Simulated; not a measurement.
# Se6Mo6Ag, a composed functional: a self-consistent calculation at fixed positions

Program: an electronic-structure code (development build), plane waves with its own PAW datasets. The cell is a known structure type with other elements put in, at an estimated volume. It was generated, and needn't be a real material.

## Input

Lengths are in Å, energies in eV and positions fractional. Keys for the starting density, mixing and convergence are left out.

```yaml
crystal:
  lattice:
    - [0.0, 4.340517, 0.0]
    - [8.259762, -2.170258, 0.0]
    - [4.156814, 0.0, -7.576867]
  atoms:
    - { symbol: Se, position: [0.88622, 0.77244, 0.64195] }
    - { symbol: Se, position: [0.11378, 0.22756, 0.35805] }
    - { symbol: Mo, position: [0.71559, 0.43118, 0.6898] }
    - { symbol: Mo, position: [0.28441, 0.56882, 0.3102] }
    - { symbol: Ag, position: [0.0, 0.0, 0.0] }
    - { symbol: Mo, position: [0.84841, 0.69682, 0.37681] }
    - { symbol: Mo, position: [0.15159, 0.30318, 0.62319] }
    - { symbol: Se, position: [0.81636, 0.63272, 0.09872] }
    - { symbol: Se, position: [0.18364, 0.36728, 0.90128] }
    - { symbol: Se, position: [0.53957, 0.07914, 0.74738] }
    - { symbol: Se, position: [0.46043, 0.92086, 0.25262] }
    - { symbol: Mo, position: [0.68426, 0.36852, 0.4315] }
    - { symbol: Mo, position: [0.31574, 0.63148, 0.5685] }
kpoints:
  mp_grid: { grid: [4, 3, 3], shift: [0.0, 0.5, 0.0] }
magnetization:
  spin_polarized: false
scf:
  occupations: { method: fermi_dirac }
  lower_state_search: "off"
hamiltonian:
  pseudopotentials: { kind: paw }
  xc: { exchange: b88, correlation: lyp }
basis:
  ecutwfc: 420
```

## Result

- Free energy: -70304.6360 eV per cell, -5408.0489 eV per atom (its zero depends on the PAW datasets)
- Energy extrapolated to zero smearing: -70304.5789 eV per cell
- Valence electrons: 199
- k-points at the start of the run: 19
- Spin: not polarised

Electrons near each atom are the smooth valence density's integral over a sphere (radii in Å: Se 1.40, Mo 1.40, Ag 1.40). The spheres may overlap, only waves up to 11 Å⁻¹ are summed, and the values aren't ionic charges.

| Atom | Electrons |
|---|---|
| Se 1 | 15.14 |
| Se 2 | 15.14 |
| Mo 3 | 13.16 |
| Mo 4 | 13.16 |
| Ag 5 | 18.01 |
| Mo 6 | 13.21 |
| Mo 7 | 13.21 |
| Se 8 | 15.12 |
| Se 9 | 15.12 |
| Se 10 | 15.14 |
| Se 11 | 15.14 |
| Mo 12 | 13.19 |
| Mo 13 | 13.19 |

Long-wave Fourier components of the smooth valence density, as its integral over the cell times exp(-iG·r), in electrons:

| h k l | d, Å | Re | Im |
|---|---|---|---|
| 0 0 1 | 7.577 | -27.6 | 0.00 |
| 0 1 1 | 7.263 | 50.5 | 0.00 |
| 0 1 0 | 7.242 | -20.0 | 0.00 |
| 0 1 2 | 4.316 | 19.2 | 0.00 |
| 0 1 -1 | 4.303 | 4.26 | 0.00 |
| 1 0 0 | 4.158 | 19.3 | 0.00 |
| 1 -1 0 | 4.158 | 19.3 | 0.00 |
| 0 2 1 | 4.130 | 22.5 | 0.00 |
| 1 -1 -1 | 3.878 | 7.21 | 0.00 |
| 1 0 1 | 3.878 | 7.22 | 0.00 |
| 0 0 2 | 3.788 | -7.97 | 0.00 |
| 0 2 2 | 3.632 | -14.1 | 0.00 |
| 0 2 0 | 3.621 | -1.80 | 0.00 |
| 1 0 -1 | 3.450 | 15.8 | 0.00 |

This state isn't known to be the ground state.
